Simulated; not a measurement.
# N2Ti2Br2, B3LYP: a self-consistent calculation at fixed positions

Program: an electronic-structure code (development build), plane waves with its own PAW datasets. The cell is a known structure type with other elements put in, then strained and with its atoms displaced. It was generated, and needn't be a real material.

## Input

Lengths are in Å, energies in eV and positions fractional. Keys for the starting density, mixing and convergence are left out.

```yaml
crystal:
  lattice:
    - [3.693294, -0.024422, 0.082141]
    - [-0.021782, 3.269975, -0.01126]
    - [0.186646, -0.028687, 8.497286]
  atoms:
    - { symbol: "N", position: [0.018432, 0.002599, 0.975817], spin: 0.0 }
    - { symbol: "N", position: [0.502283, 0.523114, 0.02514], spin: 0.0 }
    - { symbol: Ti, position: [0.987599, 0.498814, 0.081273], spin: 1.0 }
    - { symbol: Ti, position: [0.52119, 0.027013, 0.920389], spin: 1.0 }
    - { symbol: Br, position: [0.006919, 0.037732, 0.30551], spin: 0.0 }
    - { symbol: Br, position: [0.510675, 0.503166, 0.69042], spin: 0.0 }
kpoints:
  mp_grid: { grid: [3, 3, 1], shift: [0, 0, 0] }
magnetization:
  spin_polarized: true
scf:
  occupations: { method: fermi_dirac }
hamiltonian:
  pseudopotentials: { kind: paw }
  xc: b3lyp
basis:
  ecutwfc: 420
```

## Result

The hybrid ran on the mesh above. Its free energy and density were then corrected to a 5×6×2 mesh, by adding the change that a BLYP run showed between the two meshes.

- Free energy: -11376.4745 eV per cell, -1896.0791 eV per atom (its zero depends on the PAW datasets)
- Valence electrons: 48
- k-points at the start of the run: 5
- Spin: collinear, with every site's spin moment under 0.01 μB

Electrons near each atom are the smooth valence density's integral over a sphere (radii in Å: N 1.02, Ti 1.40, Br 1.40). The spheres may overlap, only waves up to 11 Å⁻¹ are summed, and the values aren't ionic charges.

| Atom | Electrons |
|---|---|
| N 1 | 5.34 |
| N 2 | 5.34 |
| Ti 3 | 12.37 |
| Ti 4 | 12.34 |
| Br 5 | 6.22 |
| Br 6 | 6.20 |

Long-wave Fourier components of the smooth valence density, as the integral over the cell of the density times exp(-iG·r), in electrons:

| h k l | d, Å | Re | Im |
|---|---|---|---|
| 0 0 1 | 8.491 | 24.3 | -0.18 |
| 0 0 2 | 4.245 | 10.8 | -0.34 |
| 1 0 0 | 3.690 | 0.03 | 1.43 |
| 1 0 1 | 3.441 | -0.43 | -12.1 |
| 1 0 -1 | 3.331 | 0.54 | 13.7 |
| 0 1 0 | 3.270 | -0.17 | -1.63 |
| 0 1 -1 | 3.058 | 0.15 | -3.02 |
| 0 1 1 | 3.045 | 0.01 | 2.08 |
| 1 0 2 | 2.848 | -0.19 | -5.85 |
| 0 0 3 | 2.830 | 11.4 | 0.10 |
| 1 0 -2 | 2.726 | -0.18 | 6.72 |
| 0 1 -2 | 2.599 | -1.28 | -15.2 |
| 0 1 2 | 2.583 | 1.42 | 15.3 |
| 1 -1 0 | 2.463 | -2.62 | -0.29 |

This state isn't known to be the ground state. A hybrid can settle in a wrong state on a partly filled d or f shell, so these values are doubtful.
